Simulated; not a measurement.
# Lu2P2S8, a composed functional: a self-consistent calculation at fixed positions

Program: an electronic-structure code (development build), plane waves with its own PAW datasets. The cell is a known structure type with other elements put in, at an estimated volume. It was generated, and needn't be a real material.

## Input

Lengths are in Å, energies in eV and positions fractional. Keys for the starting density, mixing and convergence are left out.

```yaml
crystal:
  lattice:
    - [-4.091259, 4.091259, 3.586939]
    - [4.091259, -4.091259, 3.586939]
    - [4.091259, 4.091259, -3.586939]
  atoms:
    - { symbol: Lu, position: [0.875, 0.125, 0.75] }
    - { symbol: Lu, position: [0.125, 0.875, 0.25] }
    - { symbol: P, position: [0.625, 0.375, 0.25] }
    - { symbol: P, position: [0.375, 0.625, 0.75] }
    - { symbol: S, position: [0.2873, 0.2138, 0.0735] }
    - { symbol: S, position: [0.2138, 0.6403, 0.9265] }
    - { symbol: S, position: [0.6403, 0.2138, 0.4265] }
    - { symbol: S, position: [0.2138, 0.2873, 0.5735] }
    - { symbol: S, position: [0.7127, 0.7862, 0.9265] }
    - { symbol: S, position: [0.7862, 0.7127, 0.4265] }
    - { symbol: S, position: [0.3597, 0.7862, 0.5735] }
    - { symbol: S, position: [0.7862, 0.3597, 0.0735] }
kpoints:
  mp_grid: { grid: [4, 4, 3], shift: [0.5, 0.5, 0.0] }
magnetization:
  spin_polarized: false
scf:
  occupations: { method: gaussian, width: 0.0848 }
  lower_state_search: "off"
hamiltonian:
  pseudopotentials: { kind: paw }
  xc: { exchange: r2scan, correlation: pbesol }
basis:
  ecutwfc: 500
```

## Result

- Free energy: -38311.6602 eV per cell, -3192.6384 eV per atom (its zero depends on the PAW datasets)
- Energy extrapolated to zero smearing: -38311.6602 eV per cell
- Valence electrons: 108
- k-points at the start of the run: 16
- Spin: not polarised

Electrons near each atom are the smooth valence density's integral over a sphere (radii in Å: Lu 1.40, P 1.39, S 1.32). The spheres may overlap, only waves up to 11 Å⁻¹ are summed, and the values aren't ionic charges.

| Atom | Electrons |
|---|---|
| Lu 1 | 22.74 |
| Lu 2 | 22.74 |
| P 3 | 7.03 |
| P 4 | 7.03 |
| S 5 | 5.84 |
| S 6 | 5.84 |
| S 7 | 5.84 |
| S 8 | 5.84 |
| S 9 | 5.84 |
| S 10 | 5.84 |
| S 11 | 5.84 |
| S 12 | 5.84 |

Long-wave Fourier components of the smooth valence density, as its integral over the cell times exp(-iG·r), in electrons:

| h k l | d, Å | Re | Im |
|---|---|---|---|
| 0 1 0 | 5.394 | 21.6 | 0.00 |
| 0 1 -1 | 5.394 | -21.6 | 0.00 |
| 1 0 0 | 5.394 | 21.6 | 0.00 |
| 1 0 -1 | 5.394 | 21.6 | 0.00 |
| 1 -1 1 | 4.091 | -51.0 | 0.00 |
| 1 -1 -1 | 4.091 | 51.0 | 0.00 |
| 0 1 1 | 3.260 | 15.7 | 0.00 |
| 0 1 -2 | 3.260 | -15.7 | 0.00 |
| 1 0 1 | 3.260 | -15.7 | 0.00 |
| 1 0 -2 | 3.260 | -15.7 | 0.00 |
| 1 -2 0 | 3.260 | -15.7 | 0.00 |
| 1 -2 1 | 3.260 | -15.7 | 0.00 |
| 2 -1 0 | 3.260 | -15.7 | 0.00 |
| 2 -1 -1 | 3.260 | 15.7 | 0.00 |

This state isn't known to be the ground state.
